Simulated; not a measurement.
# C4Mg8, PBE: a self-consistent calculation at fixed positions

Program: an electronic-structure code (development build), plane waves with its own PAW datasets. The cell is a known structure type with other elements put in, at an estimated volume. It was generated, and needn't be a real material.

## Input

Lengths are in Å, energies in eV and positions fractional. Keys for the starting density, mixing and convergence are left out.

```yaml
crystal:
  lattice:
    - [2.658865, 4.605288, 0.0]
    - [-2.658865, 4.605288, 0.0]
    - [0.0, 0.0, 8.599768]
  atoms:
    - { symbol: C, position: [0.3333, 0.3334, 0.063] }
    - { symbol: C, position: [0.6666, 0.6667, 0.563] }
    - { symbol: C, position: [0.3333, 0.3334, 0.437] }
    - { symbol: C, position: [0.6667, 0.6667, 0.937] }
    - { symbol: Mg, position: [0.0, 0.0, 0.0] }
    - { symbol: Mg, position: [0.0, 0.0, 0.5] }
    - { symbol: Mg, position: [0.833, 0.833, 0.25] }
    - { symbol: Mg, position: [0.167, 0.666, 0.75] }
    - { symbol: Mg, position: [0.334, 0.833, 0.25] }
    - { symbol: Mg, position: [0.167, 0.167, 0.75] }
    - { symbol: Mg, position: [0.833, 0.334, 0.25] }
    - { symbol: Mg, position: [0.666, 0.167, 0.75] }
kpoints:
  mp_grid: { grid: [4, 4, 2], shift: [0.0, 0.0, 0.5] }
magnetization:
  spin_polarized: false
scf:
  occupations: { method: fermi_dirac, width: 0.0506 }
  lower_state_search: "off"
hamiltonian:
  pseudopotentials: { kind: paw }
  xc: pbe
basis:
  ecutwfc: 420
```

## Result

- Free energy: -16370.6293 eV per cell, -1364.2191 eV per atom (its zero depends on the PAW datasets)
- Energy extrapolated to zero smearing: -16370.6158 eV per cell
- Valence electrons: 96
- k-points at the start of the run: 10
- Spin: not polarised

Electrons near each atom are the smooth valence density's integral over a sphere (radii in Å: C 1.06, Mg 1.40). The spheres may overlap, only waves up to 11 Å⁻¹ are summed, and the values aren't ionic charges.

| Atom | Electrons |
|---|---|
| C 1 | 3.02 |
| C 2 | 3.02 |
| C 3 | 3.02 |
| C 4 | 3.02 |
| Mg 5 | 9.07 |
| Mg 6 | 9.07 |
| Mg 7 | 9.07 |
| Mg 8 | 9.07 |
| Mg 9 | 9.07 |
| Mg 10 | 9.07 |
| Mg 11 | 9.07 |
| Mg 12 | 9.07 |

Long-wave Fourier components of the smooth valence density, as its integral over the cell times exp(-iG·r), in electrons:

| h k l | d, Å | Re | Im |
|---|---|---|---|
| 0 1 0 | 4.605 | 18.5 | 0.00 |
| 1 0 0 | 4.605 | 18.5 | 0.00 |
| 1 1 0 | 4.605 | 18.5 | 0.00 |
| 0 0 2 | 4.300 | -23.9 | 0.00 |
| 0 1 1 | 4.060 | 9.91 | 0.00 |
| 0 1 -1 | 4.060 | -9.91 | 0.00 |
| 1 0 1 | 4.060 | 9.92 | 0.00 |
| 1 0 -1 | 4.060 | -9.91 | 0.00 |
| 1 1 1 | 4.060 | -9.92 | 0.00 |
| 1 1 -1 | 4.060 | 9.91 | 0.00 |
| 0 1 2 | 3.143 | 3.77 | 0.00 |
| 0 1 -2 | 3.143 | 3.77 | 0.00 |
| 1 0 2 | 3.143 | 3.77 | 0.00 |
| 1 0 -2 | 3.143 | 3.77 | 0.00 |

This state isn't known to be the ground state.
